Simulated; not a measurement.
# Sn2Bi6, r2SCAN: a self-consistent calculation at fixed positions

Program: an electronic-structure code (development build), plane waves with its own PAW datasets. The cell is a known structure type with other elements put in, then strained and with its atoms displaced. It was generated, and needn't be a real material.

## Input

Lengths are in Å, energies in eV and positions fractional. Keys for the starting density, mixing and convergence are left out.

```yaml
crystal:
  lattice:
    - [3.333413, 5.771369, 0.006966]
    - [-3.331548, 5.770293, 0.004228]
    - [0.002198, 0.005187, 5.3426]
  atoms:
    - { symbol: Sn, position: [0.324071, 0.317909, 0.227684] }
    - { symbol: Sn, position: [0.696574, 0.715923, 0.746078] }
    - { symbol: Bi, position: [0.834611, 0.875499, 0.271866] }
    - { symbol: Bi, position: [0.287489, 0.560733, 0.748052] }
    - { symbol: Bi, position: [0.351653, 0.812545, 0.182115] }
    - { symbol: Bi, position: [0.223109, 0.119117, 0.748684] }
    - { symbol: Bi, position: [0.813393, 0.372435, 0.258978] }
    - { symbol: Bi, position: [0.639476, 0.178209, 0.690054] }
kpoints:
  mp_grid: { grid: [3, 3, 4], shift: [0.0, 0.0, 0.0] }
magnetization:
  spin_polarized: false
scf:
  occupations: { method: cold, width: 0.0234 }
  lower_state_search: "off"
hamiltonian:
  pseudopotentials: { kind: paw }
  xc: r2scan
basis:
  ecutwfc: 500
```

## Result

- Free energy: -86537.0674 eV per cell, -10817.1334 eV per atom (its zero depends on the PAW datasets)
- Energy extrapolated to zero smearing: -86537.0673 eV per cell
- Valence electrons: 118
- k-points at the start of the run: 19
- Spin: not polarised

Electrons near each atom are the smooth valence density's integral over a sphere (radii in Å: Sn 1.40, Bi 1.40). The spheres may overlap, only waves up to 11 Å⁻¹ are summed, and the values aren't ionic charges.

| Atom | Electrons |
|---|---|
| Sn 1 | 12.32 |
| Sn 2 | 12.30 |
| Bi 3 | 12.91 |
| Bi 4 | 13.13 |
| Bi 5 | 12.95 |
| Bi 6 | 12.97 |
| Bi 7 | 12.87 |
| Bi 8 | 13.21 |

Long-wave Fourier components of the smooth valence density, as its integral over the cell times exp(-iG·r), in electrons:

| h k l | d, Å | Re | Im |
|---|---|---|---|
| 1 0 0 | 5.772 | -14.1 | -1.97 |
| 0 1 0 | 5.771 | 0.45 | -2.87 |
| 1 1 0 | 5.771 | -3.90 | 3.99 |
| 0 0 1 | 5.343 | -0.68 | 0.48 |
| 1 0 1 | 3.924 | 3.25 | -18.0 |
| 1 1 1 | 3.924 | -2.86 | -10.8 |
| 0 1 1 | 3.921 | 0.04 | 5.55 |
| 0 1 -1 | 3.920 | -2.14 | 4.58 |
| 1 0 -1 | 3.918 | -6.33 | -0.17 |
| 1 1 -1 | 3.917 | 2.92 | -2.25 |
| 1 -1 0 | 3.333 | 6.62 | 3.18 |
| 2 1 0 | 3.332 | -3.60 | -5.80 |
| 1 2 0 | 3.332 | 0.60 | -1.93 |
| 2 0 0 | 2.886 | -37.2 | 14.2 |

This state isn't known to be the ground state.
